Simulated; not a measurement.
# Li4Co4F16, r2SCAN: a self-consistent calculation at fixed positions

Program: an electronic-structure code (development build), plane waves with its own PAW datasets. The cell is a slab in vacuum. It was generated, and needn't be a real material.

## Input

Lengths are in Å, energies in eV and positions fractional. Keys for the starting density, mixing and convergence are left out.

```yaml
crystal:
  lattice:
    - [7.314304, 0.0, 0.0]
    - [1.28947, -7.130312, 0.0]
    - [0.0, 0.0, 21.52328337]
  atoms:
    - { symbol: Li, position: [0.692312, 0.174768, 0.49397206] }
    - { symbol: Li, position: [0.376193, 0.823656, 0.60052538] }
    - { symbol: Li, position: [0.183875, 0.198123, 0.48158224] }
    - { symbol: Li, position: [0.87036, 0.799773, 0.58705305] }
    - { symbol: Co, position: [0.711749, 0.67656, 0.48634612] }
    - { symbol: Co, position: [0.339995, 0.323092, 0.60507884] }
    - { symbol: Co, position: [0.207219, 0.70864, 0.47516605] }
    - { symbol: Co, position: [0.867625, 0.350643, 0.59602529] }
    - { symbol: F, position: [0.473156, 0.637796, 0.46392391] }
    - { symbol: F, position: [0.109503, 0.28775, 0.57958478] }
    - { symbol: F, position: [0.615275, 0.936978, 0.44819285] }
    - { symbol: F, position: [0.350613, 0.582066, 0.567928] }
    - { symbol: F, position: [0.231994, 0.124246, 0.39930393] }
    - { symbol: F, position: [0.950766, 0.693875, 0.52359007] }
    - { symbol: F, position: [0.105014, 0.780653, 0.39819101] }
    - { symbol: F, position: [0.772674, 0.449865, 0.51660904] }
    - { symbol: F, position: [0.558431, 0.303002, 0.39492116] }
    - { symbol: F, position: [0.257649, 0.900558, 0.52114202] }
    - { symbol: F, position: [0.797613, 0.590955, 0.4087808] }
    - { symbol: F, position: [0.45768, 0.215247, 0.52227977] }
    - { symbol: F, position: [0.180485, 0.412703, 0.45017351] }
    - { symbol: F, position: [0.837562, 0.152737, 0.58184599] }
    - { symbol: F, position: [0.950839, 0.160593, 0.44030063] }
    - { symbol: F, position: [0.584974, 0.757622, 0.56319578] }
kpoints:
  mp_grid: { grid: [3, 3, 1], shift: [0.0, 0.5, 0.0] }
magnetization:
  spin_polarized: false
scf:
  occupations: { method: fermi_dirac }
  lower_state_search: "off"
hamiltonian:
  pseudopotentials: { kind: paw }
  xc: r2scan
efield:
  axis: 3
  dipole_correction: true
basis:
  ecutwfc: 500
```

## Result

- Free energy: -34286.9064 eV per cell, -1428.6211 eV per atom (its zero depends on the PAW datasets)
- Energy extrapolated to zero smearing: -34286.4945 eV per cell
- Valence electrons: 192
- k-points at the start of the run: 5
- Spin: not polarised

Electrons near each atom are the smooth valence density's integral over a sphere (radii in Å: Li 1.40, Co 1.39, F 0.96). The spheres may overlap, only waves up to 11 Å⁻¹ are summed, and the values aren't ionic charges.

| Atom | Electrons |
|---|---|
| Li 1 | 3.17 |
| Li 2 | 3.71 |
| Li 3 | 4.08 |
| Li 4 | 3.65 |
| Co 5 | 17.57 |
| Co 6 | 16.38 |
| Co 7 | 16.71 |
| Co 8 | 18.34 |
| F 9 | 6.68 |
| F 10 | 6.79 |
| F 11 | 6.58 |
| F 12 | 6.69 |
| F 13 | 6.39 |
| F 14 | 6.77 |
| F 15 | 6.54 |
| F 16 | 6.78 |
| F 17 | 6.36 |
| F 18 | 6.74 |
| F 19 | 6.55 |
| F 20 | 6.66 |
| F 21 | 6.60 |
| F 22 | 6.97 |
| F 23 | 6.51 |
| F 24 | 6.75 |

Long-wave Fourier components of the smooth valence density, as its integral over the cell times exp(-iG·r), in electrons:

| h k l | d, Å | Re | Im |
|---|---|---|---|
| 0 0 1 | 21.523 | -173 | 9.25 |
| 0 0 2 | 10.762 | 124 | -14.1 |
| 1 0 0 | 7.198 | 1.25 | -4.48 |
| 0 0 3 | 7.174 | -61.2 | 12.2 |
| 0 1 0 | 7.130 | -30.7 | -0.77 |
| 1 0 1 | 6.826 | -1.24 | 2.61 |
| 1 0 -1 | 6.826 | 0.10 | 3.40 |
| 0 1 1 | 6.769 | 43.6 | -13.4 |
| 0 1 -1 | 6.769 | 11.3 | 3.62 |
| 1 0 2 | 5.983 | 0.32 | 1.27 |
| 1 0 -2 | 5.983 | -3.05 | -0.04 |
| 0 1 2 | 5.944 | -45.2 | 32.3 |
| 0 1 -2 | 5.944 | 7.22 | 5.80 |
| 1 1 0 | 5.587 | -4.31 | -14.2 |

This state isn't known to be the ground state.
